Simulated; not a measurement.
# Ru2As4, PBE: a self-consistent calculation at fixed positions

Program: an electronic-structure code (development build), plane waves with its own PAW datasets. The cell is strained, with displaced atoms. It was generated, and needn't be a real material.

## Input

Lengths are in Å, energies in eV and positions fractional. Keys for the starting density, mixing and convergence are left out.

```yaml
crystal:
  lattice:
    - [5.299401, -0.043672, -0.004121]
    - [-0.04975, 5.841584, 0.080568]
    - [-0.002254, 0.038679, 2.855651]
  atoms:
    - { symbol: Ru, position: [0.996361, 0.990121, 0.986481] }
    - { symbol: Ru, position: [0.505671, 0.497498, 0.50146] }
    - { symbol: As, position: [0.174168, 0.36616, 0.012823] }
    - { symbol: As, position: [0.832785, 0.628965, 0.009168] }
    - { symbol: As, position: [0.661885, 0.124295, 0.503309] }
    - { symbol: As, position: [0.343734, 0.868096, 0.501379] }
kpoints:
  mp_grid: { grid: [4, 3, 6], shift: [0.0, 0.0, 0.5] }
magnetization:
  spin_polarized: false
scf:
  occupations: { method: fermi_dirac }
  lower_state_search: "off"
hamiltonian:
  pseudopotentials: { kind: paw }
  xc: pbe
basis:
  ecutwfc: 420
```

## Result

- Free energy: -31182.6176 eV per cell, -5197.1029 eV per atom (its zero depends on the PAW datasets)
- Energy extrapolated to zero smearing: -31182.6112 eV per cell
- Valence electrons: 92
- k-points at the start of the run: 36
- Spin: not polarised

Electrons near each atom are the smooth valence density's integral over a sphere (radii in Å: Ru 1.40, As 1.40). The spheres may overlap, only waves up to 11 Å⁻¹ are summed, and the values aren't ionic charges.

| Atom | Electrons |
|---|---|
| Ru 1 | 15.82 |
| Ru 2 | 15.90 |
| As 3 | 14.60 |
| As 4 | 14.73 |
| As 5 | 14.69 |
| As 6 | 14.65 |

Long-wave Fourier components of the smooth valence density, as its integral over the cell times exp(-iG·r), in electrons:

| h k l | d, Å | Re | Im |
|---|---|---|---|
| 0 1 0 | 5.839 | 0.36 | 0.81 |
| 1 0 0 | 5.299 | -1.60 | 0.77 |
| 1 -1 0 | 3.957 | 8.35 | -0.40 |
| 1 1 0 | 3.892 | 6.37 | 0.95 |
| 0 2 0 | 2.920 | 16.3 | 1.38 |
| 0 0 1 | 2.855 | -0.09 | -0.18 |
| 2 0 0 | 2.649 | -0.59 | 0.50 |
| 0 1 1 | 2.593 | -8.26 | 1.85 |
| 1 -2 0 | 2.575 | -31.0 | 1.53 |
| 1 2 0 | 2.539 | 30.0 | 1.82 |
| 0 1 -1 | 2.538 | -8.02 | -1.48 |
| 1 0 -1 | 2.515 | 34.6 | -0.34 |
| 1 0 1 | 2.512 | 33.9 | -0.54 |
| 2 -1 0 | 2.428 | 23.2 | -0.83 |

This state isn't known to be the ground state.
